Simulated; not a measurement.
# Pr2P2O8, PBE: a self-consistent calculation at fixed positions

Program: an electronic-structure code (development build), plane waves with its own PAW datasets. The cell is a known structure type with other elements put in, then strained and with its atoms displaced. It was generated, and needn't be a real material.

## Input

Lengths are in Å, energies in eV and positions fractional. Keys for the starting density, mixing and convergence are left out.

```yaml
crystal:
  lattice:
    - [-3.534909, 3.483449, 3.007634]
    - [3.55913, -3.550558, 3.11173]
    - [3.555272, 3.570921, -3.084123]
  atoms:
    - { symbol: Pr, position: [0.893733, 0.130263, 0.745492] }
    - { symbol: Pr, position: [0.131451, 0.867851, 0.261886] }
    - { symbol: P, position: [0.637918, 0.378109, 0.268892] }
    - { symbol: P, position: [0.375155, 0.631617, 0.761568] }
    - { symbol: O, position: [0.634279, 0.217499, 0.416965] }
    - { symbol: O, position: [0.225024, 0.29983, 0.586632] }
    - { symbol: O, position: [0.28996, 0.205606, 0.077915] }
    - { symbol: O, position: [0.235211, 0.662396, 0.940013] }
    - { symbol: O, position: [0.345339, 0.772598, 0.56563] }
    - { symbol: O, position: [0.787586, 0.365547, 0.070549] }
    - { symbol: O, position: [0.706848, 0.755301, 0.92304] }
    - { symbol: O, position: [0.780887, 0.704255, 0.429516] }
kpoints:
  mp_grid: { grid: [4, 4, 4], shift: [0.5, 0.5, 0.0] }
magnetization:
  spin_polarized: false
scf:
  occupations: { method: fermi_dirac }
  lower_state_search: "off"
hamiltonian:
  pseudopotentials: { kind: paw }
  xc: pbe
basis:
  ecutwfc: 420
```

## Result

- Free energy: -19932.7483 eV per cell, -1661.0624 eV per atom (its zero depends on the PAW datasets)
- Energy extrapolated to zero smearing: -19932.2579 eV per cell
- Valence electrons: 84
- k-points at the start of the run: 32
- Spin: not polarised

Electrons near each atom are the smooth valence density's integral over a sphere (radii in Å: Pr 1.40, P 1.39, O 0.95). The spheres may overlap, only waves up to 11 Å⁻¹ are summed, and the values aren't ionic charges.

| Atom | Electrons |
|---|---|
| Pr 1 | 10.47 |
| Pr 2 | 10.54 |
| P 3 | 9.31 |
| P 4 | 9.14 |
| O 5 | 6.02 |
| O 6 | 5.89 |
| O 7 | 5.85 |
| O 8 | 5.94 |
| O 9 | 5.85 |
| O 10 | 5.82 |
| O 11 | 5.87 |
| O 12 | 5.91 |

Long-wave Fourier components of the smooth valence density, as its integral over the cell times exp(-iG·r), in electrons:

| h k l | d, Å | Re | Im |
|---|---|---|---|
| 0 0 1 | 5.024 | -0.69 | -0.38 |
| 1 -1 0 | 4.994 | 0.03 | -1.68 |
| 0 1 -1 | 4.672 | -4.06 | 0.65 |
| 0 1 0 | 4.657 | 1.64 | 1.03 |
| 1 0 -1 | 4.621 | 2.13 | -0.85 |
| 1 0 0 | 4.572 | 2.94 | -1.47 |
| 1 -1 -1 | 3.557 | 25.8 | -2.39 |
| 1 -1 1 | 3.526 | -25.6 | 2.42 |
| 1 1 -1 | 3.059 | -1.51 | -2.34 |
| 1 -2 0 | 2.833 | 3.25 | 0.37 |
| 0 1 -2 | 2.831 | 4.38 | 1.94 |
| 1 -2 1 | 2.829 | 4.32 | -1.24 |
| 1 0 -2 | 2.827 | 4.12 | 1.26 |
| 0 1 1 | 2.821 | -3.81 | -0.14 |

This state isn't known to be the ground state.
